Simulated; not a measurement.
# RuAl2, r2SCAN: a self-consistent calculation at fixed positions

Program: an electronic-structure code (development build), plane waves with its own PAW datasets. The cell is a crystal's, with a point defect. It was generated, and needn't be a real material.

## Input

Lengths are in Å, energies in eV and positions fractional. Keys for the starting density, mixing and convergence are left out.

```yaml
crystal:
  lattice:
    - [2.965546, 0.01041, -2.965232]
    - [0.001541, 2.964699, -0.008869]
    - [2.966976, -0.007329, 2.966663]
  atoms:
    - { symbol: Ru, position: [0.958031, 0.559783, 0.53324] }
    - { symbol: Al, position: [0.979926, 0.003676, 0.007639] }
    - { symbol: Al, position: [0.476321, 0.079653, 0.524502] }
kpoints:
  mp_grid: { grid: [4, 6, 4], shift: [0.0, 0.5, 0.5] }
magnetization:
  spin_polarized: false
scf:
  occupations: { method: fermi_dirac }
  lower_state_search: "off"
hamiltonian:
  pseudopotentials: { kind: paw }
  xc: r2scan
basis:
  ecutwfc: 500
```

## Result

- Free energy: -6972.9468 eV per cell, -2324.3156 eV per atom (its zero depends on the PAW datasets)
- Energy extrapolated to zero smearing: -6972.9216 eV per cell
- Valence electrons: 22
- k-points at the start of the run: 48
- Spin: not polarised

Electrons near each atom are the smooth valence density's integral over a sphere (radii in Å: Ru 1.40, Al 1.40). The spheres may overlap, only waves up to 11 Å⁻¹ are summed, and the values aren't ionic charges.

| Atom | Electrons |
|---|---|
| Ru 1 | 15.46 |
| Al 2 | 2.28 |
| Al 3 | 2.25 |

Long-wave Fourier components of the smooth valence density, as its integral over the cell times exp(-iG·r), in electrons:

| h k l | d, Å | Re | Im |
|---|---|---|---|
| 0 0 1 | 4.196 | -12.1 | 2.72 |
| 1 0 0 | 4.194 | 11.9 | 3.21 |
| 1 0 1 | 2.966 | -8.61 | -0.47 |
| 1 0 -1 | 2.966 | -7.58 | -4.17 |
| 0 1 0 | 2.965 | -8.25 | 3.39 |
| 1 1 0 | 2.426 | -7.48 | 0.91 |
| 0 1 -1 | 2.425 | 7.43 | -1.22 |
| 0 1 1 | 2.417 | 6.24 | -4.10 |
| 1 -1 0 | 2.415 | -5.97 | -4.53 |
| 1 1 -1 | 2.103 | 6.04 | 0.62 |
| 1 1 1 | 2.098 | 5.71 | -1.92 |
| 0 0 2 | 2.098 | 5.39 | -2.44 |
| 2 0 0 | 2.097 | 5.11 | 3.00 |
| 1 -1 1 | 2.096 | 5.48 | 2.53 |

This state isn't known to be the ground state.
